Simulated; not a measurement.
# Na6O5Pb, RPBE: a self-consistent calculation at fixed positions

Program: an electronic-structure code (development build), plane waves with its own PAW datasets. The cell matches entry 1528145 of the Crystallography Open Database, at 1.047 times its volume per atom.

## Input

Lengths are in Å, energies in eV and positions fractional. Keys for the starting density, mixing and convergence are left out.

```yaml
crystal:
  lattice:
    - [0.0, 0.0, 5.629949]
    - [3.912535, -3.912535, 2.814974]
    - [3.912535, 3.912535, -2.814974]
  atoms:
    - { symbol: Na, position: [0.283, 0.0, 0.586] }
    - { symbol: Na, position: [0.283, 0.414, 0.0] }
    - { symbol: Na, position: [0.697, 0.0, 0.414] }
    - { symbol: Na, position: [0.697, 0.586, 0.0] }
    - { symbol: O, position: [0.0, 0.272, 0.272] }
    - { symbol: O, position: [0.272, 0.728, 0.272] }
    - { symbol: O, position: [0.0, 0.728, 0.728] }
    - { symbol: O, position: [0.728, 0.272, 0.728] }
    - { symbol: O, position: [0.45, 0.0, 0.0] }
    - { symbol: Na, position: [0.75, 0.5, 0.5] }
    - { symbol: Na, position: [0.25, 0.5, 0.5] }
    - { symbol: Pb, position: [0.06, 0.0, 0.0] }
kpoints:
  mp_grid: { grid: [4, 3, 3], shift: [0.0, 0.5, 0.5] }
magnetization:
  spin_polarized: false
scf:
  occupations: { method: fermi_dirac, width: 0.0374 }
  lower_state_search: "off"
hamiltonian:
  pseudopotentials: { kind: paw }
  xc: rpbe
basis:
  ecutwfc: 420
```

## Result

- Free energy: -23704.1333 eV per cell, -1975.3444 eV per atom (its zero depends on the PAW datasets)
- Energy extrapolated to zero smearing: -23704.1333 eV per cell
- Valence electrons: 98
- k-points at the start of the run: 14
- Spin: not polarised

Electrons near each atom are the smooth valence density's integral over a sphere (radii in Å: Na 1.40, O 0.95, Pb 1.40). The spheres may overlap, only waves up to 11 Å⁻¹ are summed, and the values aren't ionic charges.

| Atom | Electrons |
|---|---|
| Na 1 | 8.43 |
| Na 2 | 8.43 |
| Na 3 | 8.43 |
| Na 4 | 8.43 |
| O 5 | 5.63 |
| O 6 | 5.63 |
| O 7 | 5.63 |
| O 8 | 5.63 |
| O 9 | 5.61 |
| Na 10 | 8.56 |
| Na 11 | 8.56 |
| Pb 12 | 12.19 |

Long-wave Fourier components of the smooth valence density, as the integral over the cell of the density times exp(-iG·r), in electrons:

| h k l | d, Å | Re | Im |
|---|---|---|---|
| 0 0 1 | 5.533 | 0.08 | 0.00 |
| 0 1 0 | 5.533 | 0.08 | 0.00 |
| 1 0 -1 | 4.570 | 5.63 | -5.98 |
| 1 1 0 | 4.570 | 5.63 | -5.98 |
| 1 1 -1 | 4.570 | 5.63 | -5.98 |
| 1 0 0 | 4.570 | 5.63 | -5.98 |
| 0 1 1 | 3.913 | 4.50 | 0.00 |
| 0 1 -1 | 3.913 | 4.50 | 0.00 |
| 1 1 -2 | 2.972 | -1.59 | -3.75 |
| 1 2 0 | 2.972 | -1.59 | -3.75 |
| 1 2 -1 | 2.972 | -1.59 | -3.75 |
| 1 0 -2 | 2.972 | -1.59 | -3.75 |
| 1 1 1 | 2.972 | -1.59 | -3.75 |
| 1 -1 0 | 2.972 | -1.59 | -3.75 |

This state isn't known to be the ground state.
